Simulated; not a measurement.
# NaNbO3, LDA with spin-orbit coupling: a self-consistent calculation at fixed positions

Program: an electronic-structure code (development build), plane waves with its own PAW datasets. The cell matches entry 1011064 of the Crystallography Open Database, at 1.016 times its volume per atom.

## Input

Lengths are in Å, energies in eV and positions fractional. Keys for the starting density, mixing and convergence are left out.

```yaml
crystal:
  lattice:
    - [3.92627177, 0.0, 0.0]
    - [0.0, 3.92627177, 0.0]
    - [0.0, 0.0, 3.92627177]
  atoms:
    - { symbol: Na, position: [0.0, 0.0, 0.0] }
    - { symbol: Nb, position: [0.5, 0.5, 0.5], spin: 1, spin_axis: [0.0, 0.0, 1.0] }
    - { symbol: O, position: [0.5, 0.5, 0.0] }
    - { symbol: O, position: [0.0, 0.5, 0.5] }
    - { symbol: O, position: [0.5, 0.0, 0.5] }
kpoints:
  mp_grid: { grid: [5, 5, 5], shift: [0.0, 0.0, 0.0] }
magnetization:
  noncollinear: true
  spin_orbit: true
scf:
  occupations: { method: fermi_dirac }
hamiltonian:
  pseudopotentials: { kind: paw_fr }
  xc: lda
basis:
  ecutwfc: 420
```

## Result

- Free energy: -7581.1000 eV per cell, -1516.2200 eV per atom (its zero depends on the PAW datasets)
- Energy extrapolated to zero smearing: -7581.0999 eV per cell
- Valence electrons: 40
- k-points at the start of the run: 18
- Spin: spinor wavefunctions, with every site's spin moment under 0.01 μB

Electrons near each atom are the smooth valence density's integral over a sphere (radii in Å: Na 1.40, Nb 1.40, O 0.95). The spheres may overlap, only waves up to 11 Å⁻¹ are summed, and the values aren't ionic charges.

| Atom | Electrons |
|---|---|
| Na 1 | 8.23 |
| Nb 2 | 12.22 |
| O 3 | 5.75 |
| O 4 | 5.75 |
| O 5 | 5.75 |

Long-wave Fourier components of the smooth valence density, as its integral over the cell times exp(-iG·r), in electrons:

| h k l | d, Å | Re | Im |
|---|---|---|---|
| 0 0 1 | 3.926 | -6.21 | 0.00 |
| 0 1 0 | 3.926 | -6.21 | 0.00 |
| 1 0 0 | 3.926 | -6.21 | 0.00 |
| 0 1 1 | 2.776 | 8.20 | 0.00 |
| 0 1 -1 | 2.776 | 8.20 | 0.00 |
| 1 0 1 | 2.776 | 8.20 | 0.00 |
| 1 0 -1 | 2.776 | 8.20 | 0.00 |
| 1 1 0 | 2.776 | 8.20 | 0.00 |
| 1 -1 0 | 2.776 | 8.20 | 0.00 |
| 1 1 1 | 2.267 | 11.8 | 0.00 |
| 1 1 -1 | 2.267 | 11.8 | 0.00 |
| 1 -1 1 | 2.267 | 11.8 | 0.00 |
| 1 -1 -1 | 2.267 | 11.8 | 0.00 |
| 0 0 2 | 1.963 | 17.7 | 0.00 |

This state isn't known to be the ground state.
